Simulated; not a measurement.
# Cs2Br6Zn2, RPBE: a self-consistent calculation at fixed positions

Program: an electronic-structure code (development build), plane waves with its own PAW datasets. The cell is a known structure type with other elements put in, at an estimated volume, with no exact symmetry. It was generated, and needn't be a real material.

## Input

Lengths are in Å, energies in eV and positions fractional. Keys for the starting density, mixing and convergence are left out.

```yaml
crystal:
  lattice:
    - [7.49674279, 0.1498574, 0.04853786]
    - [-3.61859112, 6.68730193, 0.0102454]
    - [0.04152985, 0.03409965, 6.56677113]
  atoms:
    - { symbol: Cs, position: [0.658573, 0.341934, 0.216205] }
    - { symbol: Cs, position: [0.366133, 0.686958, 0.751446] }
    - { symbol: Br, position: [0.158743, 0.831288, 0.242828] }
    - { symbol: Br, position: [0.307393, 0.144999, 0.765237] }
    - { symbol: Br, position: [0.184425, 0.356002, 0.28192] }
    - { symbol: Br, position: [0.885046, 0.145434, 0.724472] }
    - { symbol: Br, position: [0.642491, 0.813762, 0.27882] }
    - { symbol: Br, position: [0.832625, 0.646045, 0.753885] }
    - { symbol: Zn, position: [0.958567, 0.998734, 0.003759] }
    - { symbol: Zn, position: [0.00123, 0.983551, 0.52741] }
kpoints:
  mp_grid: { grid: [3, 3, 3], shift: [0.5, 0.5, 0.0] }
magnetization:
  spin_polarized: false
scf:
  occupations: { method: fermi_dirac }
  lower_state_search: "off"
hamiltonian:
  pseudopotentials: { kind: paw }
  xc: rpbe
total_charge: -2
basis:
  ecutwfc: 420
```

## Result

- Free energy: -34744.6591 eV per cell, -3474.4659 eV per atom (its zero depends on the PAW datasets)
- Energy extrapolated to zero smearing: -34744.5782 eV per cell
- Valence electrons: 86
- k-points at the start of the run: 14
- Spin: not polarised

Electrons near each atom are the smooth valence density's integral over a sphere (radii in Å: Cs 1.40, Br 1.40, Zn 1.40). The spheres may overlap, only waves up to 11 Å⁻¹ are summed, and the values aren't ionic charges.

| Atom | Electrons |
|---|---|
| Cs 1 | 6.73 |
| Cs 2 | 6.74 |
| Br 3 | 6.14 |
| Br 4 | 6.20 |
| Br 5 | 6.13 |
| Br 6 | 6.37 |
| Br 7 | 6.14 |
| Br 8 | 6.16 |
| Zn 9 | 11.28 |
| Zn 10 | 11.35 |

Long-wave Fourier components of the smooth valence density, as its integral over the cell times exp(-iG·r), in electrons:

| h k l | d, Å | Re | Im |
|---|---|---|---|
| 0 1 0 | 6.758 | 20.7 | 3.19 |
| 1 0 0 | 6.664 | 20.4 | 1.01 |
| 0 0 1 | 6.566 | -0.53 | 1.69 |
| 1 -1 0 | 6.447 | 23.6 | 2.01 |
| 0 1 1 | 4.733 | -1.04 | 2.58 |
| 1 0 1 | 4.715 | -0.38 | 6.26 |
| 0 1 -1 | 4.686 | 0.56 | -5.28 |
| 1 0 -1 | 4.640 | -1.90 | -0.67 |
| 1 -1 1 | 4.614 | -2.33 | 2.58 |
| 1 -1 -1 | 4.586 | 0.07 | -3.63 |
| 1 1 0 | 3.929 | 19.4 | -0.50 |
| 1 -2 0 | 3.796 | 19.6 | 2.86 |
| 2 -1 0 | 3.746 | 19.0 | 3.16 |
| 1 1 1 | 3.395 | 4.68 | 2.45 |

This state isn't known to be the ground state.
